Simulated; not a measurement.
# Ce2H2Ge2Co2, r2SCAN: a self-consistent calculation at fixed positions

Program: an electronic-structure code (development build), plane waves with its own PAW datasets. The cell is strained, with displaced atoms. It was generated, and needn't be a real material.

## Input

Lengths are in Å, energies in eV and positions fractional. Keys for the starting density, mixing and convergence are left out.

```yaml
crystal:
  lattice:
    - [4.096932, 0.018129, -0.003792]
    - [0.018129, 4.111708, 0.009572]
    - [-0.007259, 0.018328, 7.708952]
  atoms:
    - { symbol: Ce, position: [0.241479, 0.253779, 0.673673] }
    - { symbol: Ce, position: [0.745481, 0.752459, 0.323654] }
    - { symbol: H, position: [0.25045, 0.749099, 0.499395] }
    - { symbol: H, position: [0.762686, 0.251171, 0.504252] }
    - { symbol: Ge, position: [0.24917, 0.249335, 0.165445] }
    - { symbol: Ge, position: [0.755054, 0.751442, 0.828703] }
    - { symbol: Co, position: [0.747555, 0.249119, 0.001587] }
    - { symbol: Co, position: [0.248103, 0.744332, 0.998874] }
kpoints:
  mp_grid: { grid: [5, 5, 3], shift: [0.5, 0.0, 0.0] }
magnetization:
  spin_polarized: false
scf:
  occupations: { method: gaussian, width: 0.0321 }
  lower_state_search: standard
hamiltonian:
  pseudopotentials: { kind: paw }
  xc: r2scan
basis:
  ecutwfc: 500
```

## Result

- Free energy: -32084.5172 eV per cell, -4010.5647 eV per atom (its zero depends on the PAW datasets)
- Energy extrapolated to zero smearing: -32084.5164 eV per cell
- Valence electrons: 88
- k-points at the start of the run: 38
- Spin: not polarised

Electrons near each atom are the smooth valence density's integral over a sphere (radii in Å: Ce 1.40, H 0.66, Ge 1.40, Co 1.39). The spheres may overlap, only waves up to 11 Å⁻¹ are summed, and the values aren't ionic charges.

| Atom | Electrons |
|---|---|
| Ce 1 | 9.27 |
| Ce 2 | 9.27 |
| H 3 | 0.66 |
| H 4 | 0.66 |
| Ge 5 | 13.18 |
| Ge 6 | 13.16 |
| Co 7 | 16.71 |
| Co 8 | 16.71 |

Long-wave Fourier components of the smooth valence density, as its integral over the cell times exp(-iG·r), in electrons:

| h k l | d, Å | Re | Im |
|---|---|---|---|
| 0 0 1 | 7.709 | 34.1 | 0.14 |
| 0 1 0 | 4.112 | -0.35 | -0.01 |
| 1 0 0 | 4.097 | 0.62 | 0.00 |
| 0 0 2 | 3.854 | 10.6 | -0.68 |
| 0 1 1 | 3.635 | -8.54 | -0.43 |
| 0 1 -1 | 3.621 | 7.94 | -0.09 |
| 1 0 -1 | 3.620 | 7.83 | -0.96 |
| 1 0 1 | 3.615 | -7.84 | 0.45 |
| 1 1 0 | 2.915 | -1.21 | 0.91 |
| 1 -1 0 | 2.889 | 1.08 | 0.54 |
| 0 1 2 | 2.819 | -23.3 | -0.54 |
| 1 0 -2 | 2.810 | 21.6 | -0.64 |
| 0 1 -2 | 2.805 | 22.3 | -0.86 |
| 1 0 2 | 2.805 | -22.0 | -0.76 |

This state isn't known to be the ground state.
